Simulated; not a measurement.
# Rh3Pb3, PBE: a self-consistent calculation at fixed positions

Program: an electronic-structure code (development build), plane waves with its own PAW datasets. The cell matches entry 1537877 of the Crystallography Open Database, at 1.017 times its volume per atom.

## Input

Lengths are in Å, energies in eV and positions fractional. Keys for the starting density, mixing and convergence are left out.

```yaml
crystal:
  lattice:
    - [2.855055, 4.945098, 0.0]
    - [-2.855055, 4.945098, 0.0]
    - [0.0, 0.0, 4.453041]
  atoms:
    - { symbol: Rh, position: [0.5, 0.5, 0.0] }
    - { symbol: Rh, position: [0.5, 0.0, 0.0] }
    - { symbol: Rh, position: [0.0, 0.5, 0.0] }
    - { symbol: Pb, position: [0.3333, 0.3334, 0.5] }
    - { symbol: Pb, position: [0.6666, 0.6667, 0.5] }
    - { symbol: Pb, position: [0.0, 0.0, 0.0] }
kpoints:
  mp_grid: { grid: [4, 4, 4], shift: [0.0, 0.0, 0.0] }
magnetization:
  spin_polarized: false
scf:
  occupations: { method: gaussian, width: 0.0142 }
  lower_state_search: "off"
hamiltonian:
  pseudopotentials: { kind: paw }
  xc: pbe
basis:
  ecutwfc: 420
```

## Result

- Free energy: -54928.3012 eV per cell, -9154.7169 eV per atom (its zero depends on the PAW datasets)
- Energy extrapolated to zero smearing: -54928.3010 eV per cell
- Valence electrons: 93
- k-points at the start of the run: 21
- Spin: not polarised

Electrons near each atom are the smooth valence density's integral over a sphere (radii in Å: Rh 1.40, Pb 1.40). The spheres may overlap, only waves up to 11 Å⁻¹ are summed, and the values aren't ionic charges.

| Atom | Electrons |
|---|---|
| Rh 1 | 16.32 |
| Rh 2 | 16.32 |
| Rh 3 | 16.32 |
| Pb 4 | 12.18 |
| Pb 5 | 12.18 |
| Pb 6 | 12.04 |

Long-wave Fourier components of the smooth valence density, as its integral over the cell times exp(-iG·r), in electrons:

| h k l | d, Å | Re | Im |
|---|---|---|---|
| 0 1 0 | 4.945 | -14.3 | 0.00 |
| 1 0 0 | 4.945 | -14.3 | 0.00 |
| 1 1 0 | 4.945 | -14.2 | 0.00 |
| 0 0 1 | 4.453 | 30.9 | 0.00 |
| 0 1 1 | 3.309 | 4.88 | 0.00 |
| 0 1 -1 | 3.309 | 4.88 | 0.00 |
| 1 0 1 | 3.309 | 4.88 | 0.00 |
| 1 0 -1 | 3.309 | 4.88 | 0.00 |
| 1 1 1 | 3.309 | 4.88 | 0.00 |
| 1 1 -1 | 3.309 | 4.88 | 0.00 |
| 1 -1 0 | 2.855 | 10.9 | 0.01 |
| 1 2 0 | 2.855 | 10.9 | 0.00 |
| 2 1 0 | 2.855 | 10.9 | 0.00 |
| 0 2 0 | 2.473 | 26.5 | 0.00 |

This state isn't known to be the ground state.
